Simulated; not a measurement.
# GdSi2, PBE: a self-consistent calculation at fixed positions

Program: an electronic-structure code (development build), plane waves with its own PAW datasets. The cell is a known structure type with other elements put in, then strained and with its atoms displaced. It was generated, and needn't be a real material.

## Input

Lengths are in Å, energies in eV and positions fractional. Keys for the starting density, mixing and convergence are left out.

```yaml
crystal:
  lattice:
    - [4.22431, -0.090749, 0.000788]
    - [-2.190746, 3.588371, -0.120599]
    - [0.000772, -0.135974, 4.091329]
  atoms:
    - { symbol: Gd, position: [0.982671, 0.967549, 0.983288] }
    - { symbol: Si, position: [0.311994, 0.659086, 0.501712] }
    - { symbol: Si, position: [0.681249, 0.342615, 0.479744] }
kpoints:
  mp_grid: { grid: [5, 5, 5], shift: [0.5, 0.0, 0.5] }
magnetization:
  spin_polarized: false
scf:
  occupations: { method: fermi_dirac }
  lower_state_search: "off"
hamiltonian:
  pseudopotentials: { kind: paw }
  xc: pbe
basis:
  ecutwfc: 420
```

## Result

- Free energy: -10598.5970 eV per cell, -3532.8657 eV per atom (its zero depends on the PAW datasets)
- Energy extrapolated to zero smearing: -10598.1991 eV per cell
- Valence electrons: 26
- k-points at the start of the run: 63
- Spin: not polarised

Electrons near each atom are the smooth valence density's integral over a sphere (radii in Å: Gd 1.40, Si 1.40). The spheres may overlap, only waves up to 11 Å⁻¹ are summed, and the values aren't ionic charges.

| Atom | Electrons |
|---|---|
| Gd 1 | 15.87 |
| Si 2 | 3.50 |
| Si 3 | 3.51 |

Long-wave Fourier components of the smooth valence density, as its integral over the cell times exp(-iG·r), in electrons:

| h k l | d, Å | Re | Im |
|---|---|---|---|
| 0 0 1 | 4.084 | 8.99 | 1.15 |
| 1 -1 0 | 3.696 | 10.3 | -1.23 |
| 1 0 0 | 3.557 | 10.6 | 1.29 |
| 0 1 0 | 3.534 | 9.90 | 2.45 |
| 1 -1 1 | 2.787 | 10.7 | 0.17 |
| 0 1 -1 | 2.766 | 10.7 | 0.90 |
| 1 0 -1 | 2.730 | 10.1 | 0.02 |
| 1 -1 -1 | 2.696 | 10.2 | -1.92 |
| 1 0 1 | 2.636 | 9.64 | 2.01 |
| 0 1 1 | 2.588 | 9.24 | 2.78 |
| 2 -1 0 | 2.111 | 7.39 | 0.11 |
| 1 -2 0 | 2.097 | 6.99 | -2.08 |
| 0 0 2 | 2.042 | 6.74 | 1.42 |
| 1 1 0 | 2.020 | 6.40 | 2.06 |

This state isn't known to be the ground state.
